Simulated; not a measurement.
# K2Sn4, BLYP with spin-orbit coupling: a self-consistent calculation at fixed positions

Program: an electronic-structure code (development build), plane waves with its own PAW datasets. The cell is a known structure type with other elements put in, then strained and with its atoms displaced. It was generated, and needn't be a real material.

## Input

Lengths are in Å, energies in eV and positions fractional. Keys for the starting density, mixing and convergence are left out.

```yaml
crystal:
  lattice:
    - [4.307899, 0.014006, 0.002335]
    - [-2.14182, 3.691948, -0.020193]
    - [0.00731, -0.068773, 13.209312]
  atoms:
    - { symbol: K, position: [0.345303, 0.588968, 0.014717] }
    - { symbol: K, position: [0.696138, 0.372334, 0.515839] }
    - { symbol: Sn, position: [0.336381, 0.638129, 0.671553] }
    - { symbol: Sn, position: [0.591501, 0.275292, 0.191241] }
    - { symbol: Sn, position: [0.935049, 0.934847, 0.2754] }
    - { symbol: Sn, position: [0.001585, 0.000961, 0.765844] }
kpoints:
  mp_grid: { grid: [5, 5, 2], shift: [0.0, 0.5, 0.0] }
magnetization:
  noncollinear: true
  spin_orbit: true
scf:
  occupations: { method: fermi_dirac }
hamiltonian:
  pseudopotentials: { kind: paw_fr }
  xc: blyp
basis:
  ecutwfc: 420
```

## Result

- Free energy: -27258.0448 eV per cell, -4543.0075 eV per atom (its zero depends on the PAW datasets)
- Energy extrapolated to zero smearing: -27257.9876 eV per cell
- Valence electrons: 74
- k-points at the start of the run: 26
- Spin: spinor wavefunctions, with every site's spin moment under 0.01 μB

Electrons near each atom are the smooth valence density's integral over a sphere (radii in Å: K 1.40, Sn 1.40). The spheres may overlap, only waves up to 11 Å⁻¹ are summed, and the values aren't ionic charges.

| Atom | Electrons |
|---|---|
| K 1 | 7.85 |
| K 2 | 7.88 |
| Sn 3 | 12.45 |
| Sn 4 | 12.47 |
| Sn 5 | 12.40 |
| Sn 6 | 12.35 |

Long-wave Fourier components of the smooth valence density, as its integral over the cell times exp(-iG·r), in electrons:

| h k l | d, Å | Re | Im |
|---|---|---|---|
| 0 0 1 | 13.209 | -2.34 | -0.52 |
| 0 0 2 | 6.604 | -24.7 | -15.2 |
| 0 0 3 | 4.403 | 2.82 | 3.18 |
| 1 0 0 | 3.733 | 0.06 | 1.42 |
| 1 -1 0 | 3.712 | 9.87 | 0.89 |
| 0 1 0 | 3.699 | 1.54 | 0.49 |
| 1 0 -1 | 3.596 | -17.1 | -9.19 |
| 1 0 1 | 3.588 | 12.4 | -1.09 |
| 1 -1 1 | 3.579 | -12.5 | 4.24 |
| 0 1 -1 | 3.571 | 11.6 | 2.88 |
| 1 -1 -1 | 3.568 | 17.1 | 2.85 |
| 0 1 1 | 3.552 | -9.46 | -3.25 |
| 0 0 4 | 3.302 | 22.4 | 3.99 |
| 1 0 -2 | 3.256 | -9.11 | -16.0 |

This state isn't known to be the ground state.
